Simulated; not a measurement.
# SnYbNi2, HSE06: a self-consistent calculation at fixed positions

Program: an electronic-structure code (development build), plane waves with its own PAW datasets. The cell matches entry 1522917 of the Crystallography Open Database, at 1.020 times its volume per atom.

## Input

Lengths are in Å, energies in eV and positions fractional. Keys for the starting density, mixing and convergence are left out.

```yaml
crystal:
  lattice:
    - [0.0, 3.19809, 3.19809]
    - [3.19809, 0.0, 3.19809]
    - [3.19809, 3.19809, 0.0]
  atoms:
    - { symbol: Sn, position: [0.0, 0.0, 0.0] }
    - { symbol: Yb, position: [0.5, 0.5, 0.5] }
    - { symbol: Ni, position: [0.25, 0.25, 0.25] }
    - { symbol: Ni, position: [0.75, 0.75, 0.75] }
kpoints:
  mp_grid: { grid: [3, 3, 3], shift: [0, 0, 0] }
magnetization:
  spin_polarized: false
scf:
  occupations: { method: fermi_dirac }
hamiltonian:
  pseudopotentials: { kind: paw }
  xc: hse06
basis:
  ecutwfc: 420
```

## Result

The hybrid ran on the mesh above. Its free energy and density were then corrected to a 5×5×5 mesh, by adding the change that a PBE run showed between the two meshes.

- Free energy: -31498.5363 eV per cell, -7874.6341 eV per atom (its zero depends on the PAW datasets)
- Valence electrons: 74
- k-points at the start of the run: 4
- Spin: not polarised

Electrons near each atom are the smooth valence density's integral over a sphere (radii in Å: Sn 1.40, Yb 1.40, Ni 1.38). The spheres may overlap, only waves up to 11 Å⁻¹ are summed, and the values aren't ionic charges.

| Atom | Electrons |
|---|---|
| Sn 1 | 12.39 |
| Yb 2 | 22.36 |
| Ni 3 | 17.67 |
| Ni 4 | 17.67 |

Long-wave Fourier components of the smooth valence density, as its integral over the cell times exp(-iG·r), in electrons:

| h k l | d, Å | Re | Im |
|---|---|---|---|
| 0 0 1 | 3.693 | -8.86 | 0.00 |
| 0 1 0 | 3.693 | -8.86 | 0.00 |
| 1 0 0 | 3.693 | -8.86 | 0.00 |
| 1 1 1 | 3.693 | -8.86 | 0.00 |
| 0 1 1 | 3.198 | -2.49 | 0.00 |
| 1 0 1 | 3.198 | -2.49 | 0.00 |
| 1 1 0 | 3.198 | -2.49 | 0.00 |
| 0 1 -1 | 2.261 | 42.7 | 0.00 |
| 1 0 -1 | 2.261 | 42.7 | 0.00 |
| 1 1 2 | 2.261 | 42.7 | 0.00 |
| 1 2 1 | 2.261 | 42.7 | 0.00 |
| 1 -1 0 | 2.261 | 42.7 | 0.00 |
| 2 1 1 | 2.261 | 42.7 | 0.00 |
| 0 1 2 | 1.929 | -6.56 | 0.00 |

This state isn't known to be the ground state.
